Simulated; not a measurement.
# Fe2O6Y2, r2SCAN +U: a self-consistent calculation at fixed positions

Program: an electronic-structure code (development build), plane waves with its own PAW datasets. The cell is a known structure type with other elements put in, at an estimated volume. It was generated, and needn't be a real material.

## Input

Lengths are in Å, energies in eV and positions fractional. Keys for the starting density, mixing and convergence are left out.

```yaml
crystal:
  lattice:
    - [0.0, 3.97351303, 3.97351303]
    - [3.97351303, 0.0, 3.97351303]
    - [3.97351303, 3.97351303, 0.0]
  atoms:
    - { symbol: Fe, position: [0.0, 0.0, 0.0], spin: 5.0 }
    - { symbol: Fe, position: [0.5, 0.5, 0.5], spin: -5.0 }
    - { symbol: O, position: [0.75, 0.25, 0.25] }
    - { symbol: O, position: [0.25, 0.75, 0.75] }
    - { symbol: O, position: [0.25, 0.75, 0.25] }
    - { symbol: O, position: [0.75, 0.25, 0.75] }
    - { symbol: O, position: [0.25, 0.25, 0.75] }
    - { symbol: O, position: [0.75, 0.75, 0.25] }
    - { symbol: "Y", position: [0.25, 0.25, 0.25] }
    - { symbol: "Y", position: [0.75, 0.75, 0.75] }
kpoints:
  mp_grid: { grid: [4, 4, 4], shift: [0.0, 0.0, 0.0] }
magnetization:
  spin_polarized: true
scf:
  occupations: { method: fermi_dirac }
hamiltonian:
  pseudopotentials: { kind: paw }
  xc: r2scan
  hubbard:
    projectors: all-electron-ortho-atomic
    sites: [{ species: Fe, l: d, u_eff: 6.27 }]
basis:
  ecutwfc: 500
```

## Result

- Free energy: -20107.1875 eV per cell, -2010.7187 eV per atom (its zero depends on the PAW datasets)
- Energy extrapolated to zero smearing: -20107.1875 eV per cell
- Valence electrons: 90
- k-points at the start of the run: 8
- Spin: collinear
- Total spin moment of the cell: about 0.0 μB

Electrons near each atom are the smooth valence density's integral over a sphere (radii in Å: Fe 1.40, O 0.95, Y 1.40). The spheres may overlap, only waves up to 11 Å⁻¹ are summed, and the values aren't ionic charges. The spin moments are the program's own, from other spheres that don't overlap.

| Atom | Electrons | Spin moment, μB |
|---|---|---|
| Fe 1 | 15.95 | 4.05 |
| Fe 2 | 15.95 | -4.05 |
| O 3 | 5.73 | 0.00 |
| O 4 | 5.73 | 0.00 |
| O 5 | 5.73 | 0.00 |
| O 6 | 5.73 | 0.00 |
| O 7 | 5.73 | 0.00 |
| O 8 | 5.73 | 0.00 |
| Y 9 | 8.45 | 0.00 |
| Y 10 | 8.45 | 0.00 |

Long-wave Fourier components of the smooth valence density, as the integral over the cell of the density times exp(-iG·r), in electrons:

| h k l | d, Å | Re | Im |
|---|---|---|---|
| 0 1 1 | 3.974 | 22.4 | 0.00 |
| 1 0 1 | 3.974 | 22.4 | 0.00 |
| 1 1 0 | 3.974 | 22.4 | 0.00 |
| 0 1 -1 | 2.810 | 22.2 | 0.00 |
| 1 0 -1 | 2.810 | 22.2 | 0.00 |
| 1 1 2 | 2.810 | 22.2 | 0.00 |
| 1 2 1 | 2.810 | 22.2 | 0.00 |
| 1 -1 0 | 2.810 | 22.2 | 0.00 |
| 2 1 1 | 2.810 | 22.2 | 0.00 |
| 0 0 2 | 2.294 | -10.3 | 0.00 |
| 0 2 0 | 2.294 | -10.3 | 0.00 |
| 2 0 0 | 2.294 | -10.3 | 0.00 |
| 2 2 2 | 2.294 | -10.3 | 0.00 |
| 0 2 2 | 1.987 | 40.1 | 0.00 |

This state isn't known to be the ground state.
